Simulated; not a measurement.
# Bi2As2O8, r2SCAN +U: a self-consistent calculation at fixed positions

Program: an electronic-structure code (development build), plane waves with its own PAW datasets. The cell is strained, with displaced atoms. It was generated, and needn't be a real material.

## Input

Lengths are in Å, energies in eV and positions fractional. Keys for the starting density, mixing and convergence are left out.

```yaml
crystal:
  lattice:
    - [-0.052587, 4.93125, 0.046866]
    - [4.961071, -0.052587, 0.000855]
    - [2.453257, 2.385362, -5.624919]
  atoms:
    - { symbol: Bi, position: [0.472362, 0.495437, 0.998776] }
    - { symbol: Bi, position: [0.269706, 0.738906, 0.499385] }
    - { symbol: As, position: [0.989203, 0.969558, 0.011922] }
    - { symbol: As, position: [0.740698, 0.235275, 0.499558] }
    - { symbol: O, position: [0.212498, 0.284877, 0.847001] }
    - { symbol: O, position: [0.039391, 0.156399, 0.357116] }
    - { symbol: O, position: [0.943912, 0.85905, 0.852097] }
    - { symbol: O, position: [0.605687, 0.462193, 0.336149] }
    - { symbol: O, position: [0.510725, 0.942641, 0.665463] }
    - { symbol: O, position: [0.70432, 0.05719, 0.158254] }
    - { symbol: O, position: [0.841088, 0.392626, 0.650701] }
    - { symbol: O, position: [0.148919, 0.759085, 0.159342] }
kpoints:
  mp_grid: { grid: [4, 4, 3], shift: [0.0, 0.0, 0.0] }
magnetization:
  spin_polarized: false
scf:
  occupations: { method: tetrahedron }
  lower_state_search: "off"
hamiltonian:
  pseudopotentials: { kind: paw }
  xc: r2scan
  hubbard:
    projectors: all-electron-ortho-atomic
    sites:
      - { species: As, l: p, u_eff: 2.61 }
      - { species: O, l: p, u_eff: 4.94 }
basis:
  ecutwfc: 500
```

## Result

- Free energy: -39074.6331 eV per cell, -3256.2194 eV per atom (its zero depends on the PAW datasets)
- Valence electrons: 108
- k-points at the start of the run: 26
- Spin: not polarised

Electrons near each atom are the smooth valence density's integral over a sphere (radii in Å: Bi 1.40, As 1.40, O 0.95). The spheres may overlap, only waves up to 11 Å⁻¹ are summed, and the values aren't ionic charges.

| Atom | Electrons |
|---|---|
| Bi 1 | 12.43 |
| Bi 2 | 12.46 |
| As 3 | 19.29 |
| As 4 | 18.21 |
| O 5 | 6.00 |
| O 6 | 6.03 |
| O 7 | 6.34 |
| O 8 | 6.04 |
| O 9 | 6.07 |
| O 10 | 6.06 |
| O 11 | 5.94 |
| O 12 | 6.07 |

Eigenvalues of the Hubbard occupation matrices (for one spin):

- As 3 4p: 0.30 0.31 0.31
- As 4 4p: 0.30 0.31 0.31
- O 5 2p: 0.78 0.88 0.94
- O 6 2p: 0.78 0.89 0.94
- O 7 2p: 0.82 0.90 0.92
- O 8 2p: 0.78 0.89 0.93
- O 9 2p: 0.78 0.89 0.93
- O 10 2p: 0.78 0.90 0.93
- O 11 2p: 0.76 0.89 0.94
- O 12 2p: 0.79 0.89 0.94

Long-wave Fourier components of the smooth valence density, as its integral over the cell times exp(-iG·r), in electrons:

| h k l | d, Å | Re | Im |
|---|---|---|---|
| 0 0 1 | 5.648 | 0.13 | -1.04 |
| 1 0 0 | 4.550 | 5.98 | 4.64 |
| 0 1 0 | 4.543 | 7.60 | -4.13 |
| 0 1 1 | 4.541 | 6.31 | 8.37 |
| 1 0 1 | 4.487 | 9.30 | -7.38 |
| 1 -1 0 | 3.534 | -0.52 | 2.44 |
| 1 1 1 | 3.460 | 1.65 | 1.72 |
| 1 0 -1 | 3.020 | 6.24 | -7.03 |
| 1 -1 -1 | 3.014 | 37.5 | -1.00 |
| 0 1 -1 | 3.000 | 5.15 | 8.89 |
| 0 1 2 | 2.998 | 7.30 | -5.17 |
| 1 -1 1 | 2.978 | 36.5 | -2.85 |
| 1 1 0 | 2.969 | 37.0 | 4.30 |
| 1 0 2 | 2.965 | 6.28 | 4.76 |

This state isn't known to be the ground state.
